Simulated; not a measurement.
# InNd3, PBE: a self-consistent calculation at fixed positions

Program: an electronic-structure code (development build), plane waves with its own PAW datasets. The cell matches entry 1538085 of the Crystallography Open Database, at 1.029 times its volume per atom.

## Input

Lengths are in Å, energies in eV and positions fractional. Keys for the starting density, mixing and convergence are left out.

```yaml
crystal:
  lattice:
    - [4.987773, 0.0, 0.0]
    - [0.0, 4.987773, 0.0]
    - [0.0, 0.0, 4.987773]
  atoms:
    - { symbol: In, position: [0.0, 0.0, 0.0] }
    - { symbol: Nd, position: [0.0, 0.5, 0.5] }
    - { symbol: Nd, position: [0.5, 0.0, 0.5] }
    - { symbol: Nd, position: [0.5, 0.5, 0.0] }
kpoints:
  mp_grid: { grid: [4, 4, 4], shift: [0.5, 0.5, 0.5] }
magnetization:
  spin_polarized: false
scf:
  occupations: { method: fermi_dirac }
  lower_state_search: "off"
hamiltonian:
  pseudopotentials: { kind: paw }
  xc: pbe
basis:
  ecutwfc: 420
```

## Result

- Free energy: -27587.2015 eV per cell, -6896.8004 eV per atom (its zero depends on the PAW datasets)
- Energy extrapolated to zero smearing: -27586.3861 eV per cell
- Valence electrons: 55
- k-points at the start of the run: 4
- Spin: not polarised

Electrons near each atom are the smooth valence density's integral over a sphere (radii in Å: In 1.40, Nd 1.40). The spheres may overlap, only waves up to 11 Å⁻¹ are summed, and the values aren't ionic charges.

| Atom | Electrons |
|---|---|
| In 1 | 11.47 |
| Nd 2 | 11.57 |
| Nd 3 | 11.57 |
| Nd 4 | 11.57 |

Long-wave Fourier components of the smooth valence density, as its integral over the cell times exp(-iG·r), in electrons:

| h k l | d, Å | Re | Im |
|---|---|---|---|
| 0 0 1 | 4.988 | 0.21 | 0.00 |
| 0 1 0 | 4.988 | 0.21 | 0.00 |
| 1 0 0 | 4.988 | 0.21 | 0.00 |
| 0 1 1 | 3.527 | 0.86 | 0.00 |
| 0 1 -1 | 3.527 | 0.86 | 0.00 |
| 1 0 1 | 3.527 | 0.86 | 0.00 |
| 1 0 -1 | 3.527 | 0.86 | 0.00 |
| 1 1 0 | 3.527 | 0.86 | 0.00 |
| 1 -1 0 | 3.527 | 0.86 | 0.00 |
| 1 1 1 | 2.880 | 25.7 | 0.00 |
| 1 1 -1 | 2.880 | 25.7 | 0.00 |
| 1 -1 1 | 2.880 | 25.7 | 0.00 |
| 1 -1 -1 | 2.880 | 25.7 | 0.00 |
| 0 0 2 | 2.494 | 21.2 | 0.00 |

This state isn't known to be the ground state.
